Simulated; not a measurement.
# LuNaS2, a composed functional: a self-consistent calculation at fixed positions

Program: an electronic-structure code (development build), plane waves with its own PAW datasets. The cell is strained, with displaced atoms. It was generated, and needn't be a real material.

## Input

Lengths are in Å, energies in eV and positions fractional. Keys for the starting density, mixing and convergence are left out.

```yaml
crystal:
  lattice:
    - [3.838061, -0.078358, -0.017548]
    - [-1.98689, 3.447935, 0.017581]
    - [0.015399, -2.255207, 6.613453]
  atoms:
    - { symbol: Lu, position: [0.507636, 0.012487, 0.498237] }
    - { symbol: Na, position: [0.037777, 0.997329, 0.005967] }
    - { symbol: S, position: [0.260651, 0.444084, 0.720012] }
    - { symbol: S, position: [0.723395, 0.57447, 0.292787] }
kpoints:
  mp_grid: { grid: [3, 3, 2], shift: [0, 0, 0] }
magnetization:
  spin_polarized: false
scf:
  occupations: { method: gaussian, width: 0.0453 }
hamiltonian:
  pseudopotentials: { kind: paw }
  xc:
    exchange: pbe
    correlation: pbe
    exx: [{ coeff: 0.214, omega: 1.158 }, { coeff: 0.132 }]
basis:
  ecutwfc: 420
```

## Result

The hybrid ran on the mesh above. Its free energy and density were then corrected to a 6×6×3 mesh, by adding the change that a PBE run showed between the two meshes.

- Free energy: -18029.7020 eV per cell, -4507.4255 eV per atom (its zero depends on the PAW datasets)
- Valence electrons: 46
- k-points at the start of the run: 10
- Spin: not polarised

Electrons near each atom are the smooth valence density's integral over a sphere (radii in Å: Lu 1.40, Na 1.40, S 1.32). The spheres may overlap, only waves up to 11 Å⁻¹ are summed, and the values aren't ionic charges.

| Atom | Electrons |
|---|---|
| Lu 1 | 22.96 |
| Na 2 | 8.26 |
| S 3 | 5.46 |
| S 4 | 5.52 |

Long-wave Fourier components of the smooth valence density, as its integral over the cell times exp(-iG·r), in electrons:

| h k l | d, Å | Re | Im |
|---|---|---|---|
| 0 0 1 | 6.619 | -16.8 | -0.44 |
| 1 -1 0 | 3.358 | -8.19 | -1.95 |
| 0 1 -1 | 3.355 | -12.4 | 2.02 |
| 0 0 2 | 3.309 | 19.4 | 0.34 |
| 1 0 0 | 3.239 | -11.9 | -0.78 |
| 0 1 0 | 3.227 | 19.1 | -0.96 |
| 1 -1 1 | 3.208 | 18.5 | -1.64 |
| 1 0 -1 | 3.125 | 18.8 | -2.89 |
| 1 -1 -1 | 2.820 | 26.3 | -0.55 |
| 0 1 -2 | 2.802 | 27.7 | -0.96 |
| 1 0 1 | 2.734 | 26.9 | -2.28 |
| 0 1 1 | 2.592 | -7.00 | 0.70 |
| 1 -1 2 | 2.570 | -9.93 | -2.84 |
| 1 0 -2 | 2.538 | -7.24 | 0.35 |

This state isn't known to be the ground state.
